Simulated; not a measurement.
# ScBr, r2SCAN with spin-orbit coupling: a self-consistent calculation at fixed positions

Program: an electronic-structure code (development build), plane waves with its own PAW datasets. The cell is a known structure type with other elements put in, at an estimated volume. It was generated, and needn't be a real material.

## Input

Lengths are in Å, energies in eV and positions fractional. Keys for the starting density, mixing and convergence are left out.

```yaml
crystal:
  lattice:
    - [0.0, 2.838217, 2.838217]
    - [2.838217, 0.0, 2.838217]
    - [2.838217, 2.838217, 0.0]
  atoms:
    - { symbol: Sc, position: [0.0, 0.0, 0.0] }
    - { symbol: Br, position: [0.5, 0.5, 0.5] }
kpoints:
  mp_grid: { grid: [6, 6, 6], shift: [0.0, 0.0, 0.0] }
magnetization:
  noncollinear: true
  spin_orbit: true
scf:
  occupations: { method: fermi_dirac }
hamiltonian:
  pseudopotentials: { kind: paw_fr }
  xc: r2scan
basis:
  ecutwfc: 500
```

## Result

- Free energy: -4930.6601 eV per cell, -2465.3300 eV per atom (its zero depends on the PAW datasets)
- Energy extrapolated to zero smearing: -4930.6207 eV per cell
- Valence electrons: 18
- k-points at the start of the run: 16
- Spin: spinor wavefunctions, with every site's spin moment under 0.01 μB

Electrons near each atom are the smooth valence density's integral over a sphere (radii in Å: Sc 1.40, Br 1.40). The spheres may overlap, only waves up to 11 Å⁻¹ are summed, and the values aren't ionic charges.

| Atom | Electrons |
|---|---|
| Sc 1 | 9.54 |
| Br 2 | 6.25 |

Long-wave Fourier components of the smooth valence density, as its integral over the cell times exp(-iG·r), in electrons:

| h k l | d, Å | Re | Im |
|---|---|---|---|
| 0 0 1 | 3.277 | 3.52 | 0.00 |
| 0 1 0 | 3.277 | 3.52 | 0.00 |
| 1 0 0 | 3.277 | 3.52 | 0.00 |
| 1 1 1 | 3.277 | 3.52 | 0.00 |
| 0 1 1 | 2.838 | 8.56 | 0.00 |
| 1 0 1 | 2.838 | 8.56 | 0.00 |
| 1 1 0 | 2.838 | 8.56 | 0.00 |
| 0 1 -1 | 2.007 | 4.98 | 0.00 |
| 1 0 -1 | 2.007 | 4.98 | 0.00 |
| 1 1 2 | 2.007 | 4.98 | 0.00 |
| 1 2 1 | 2.007 | 4.98 | 0.00 |
| 1 -1 0 | 2.007 | 4.98 | 0.00 |
| 2 1 1 | 2.007 | 4.98 | 0.00 |
| 0 1 2 | 1.712 | 3.06 | 0.00 |

This state isn't known to be the ground state.
